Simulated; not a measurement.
# RhMgSi4Zr2, PBE: a self-consistent calculation at fixed positions

Program: an electronic-structure code (development build), plane waves with its own PAW datasets. The cell is a stack of two films. It was generated, and needn't be a real material.

## Input

Lengths are in Å, energies in eV and positions fractional. Keys for the starting density, mixing and convergence are left out.

```yaml
crystal:
  lattice:
    - [4.026406, -0.050286, 0.139969]
    - [-0.042484, 3.519621, -0.009995]
    - [0.345582, -0.02921, 9.936704]
  atoms:
    - { symbol: Rh, position: [0.031008, 0.372223, 0.112323] }
    - { symbol: Mg, position: [0.541097, 0.865187, 0.126473] }
    - { symbol: Si, position: [0.223005, 0.300911, 0.779039] }
    - { symbol: Si, position: [0.726497, 0.327035, 0.628496] }
    - { symbol: Zr, position: [0.221457, 0.837571, 0.556841] }
    - { symbol: Zr, position: [0.74553, 0.810076, 0.85918] }
    - { symbol: Si, position: [0.232837, 0.315783, 0.336796] }
    - { symbol: Si, position: [0.736191, 0.827592, 0.343974] }
kpoints:
  mp_grid: { grid: [5, 5, 2], shift: [0.5, 0.5, 0.5] }
magnetization:
  spin_polarized: false
scf:
  occupations: { method: gaussian, width: 0.0106 }
  lower_state_search: "off"
hamiltonian:
  pseudopotentials: { kind: paw }
  xc: pbe
basis:
  ecutwfc: 420
```

## Result

- Free energy: -19239.2109 eV per cell, -2404.9014 eV per atom (its zero depends on the PAW datasets)
- Energy extrapolated to zero smearing: -19239.2106 eV per cell
- Valence electrons: 67
- k-points at the start of the run: 25
- Spin: not polarised

Electrons near each atom are the smooth valence density's integral over a sphere (radii in Å: Rh 1.40, Mg 1.40, Si 1.40, Zr 1.40). The spheres may overlap, only waves up to 11 Å⁻¹ are summed, and the values aren't ionic charges.

| Atom | Electrons |
|---|---|
| Rh 1 | 16.16 |
| Mg 2 | 9.36 |
| Si 3 | 3.57 |
| Si 4 | 3.54 |
| Zr 5 | 10.22 |
| Zr 6 | 10.06 |
| Si 7 | 3.42 |
| Si 8 | 3.29 |

Long-wave Fourier components of the smooth valence density, as its integral over the cell times exp(-iG·r), in electrons:

| h k l | d, Å | Re | Im |
|---|---|---|---|
| 0 0 1 | 9.919 | 10.0 | -4.80 |
| 0 0 2 | 4.959 | 2.51 | -16.8 |
| 1 0 0 | 4.018 | 6.40 | -0.41 |
| 1 0 1 | 3.817 | 0.03 | 7.40 |
| 1 0 -1 | 3.638 | 5.71 | 11.4 |
| 0 1 0 | 3.519 | 1.74 | 6.48 |
| 0 1 -1 | 3.321 | 1.87 | -7.15 |
| 0 1 1 | 3.312 | -10.1 | 0.55 |
| 0 0 3 | 3.306 | -17.5 | -6.82 |
| 1 0 2 | 3.234 | -6.41 | -9.81 |
| 1 0 -2 | 3.021 | 10.9 | -0.83 |
| 0 1 -2 | 2.876 | 5.43 | -0.77 |
| 0 1 2 | 2.864 | -3.69 | 5.13 |
| 1 -1 0 | 2.680 | -6.04 | 13.3 |

This state isn't known to be the ground state.
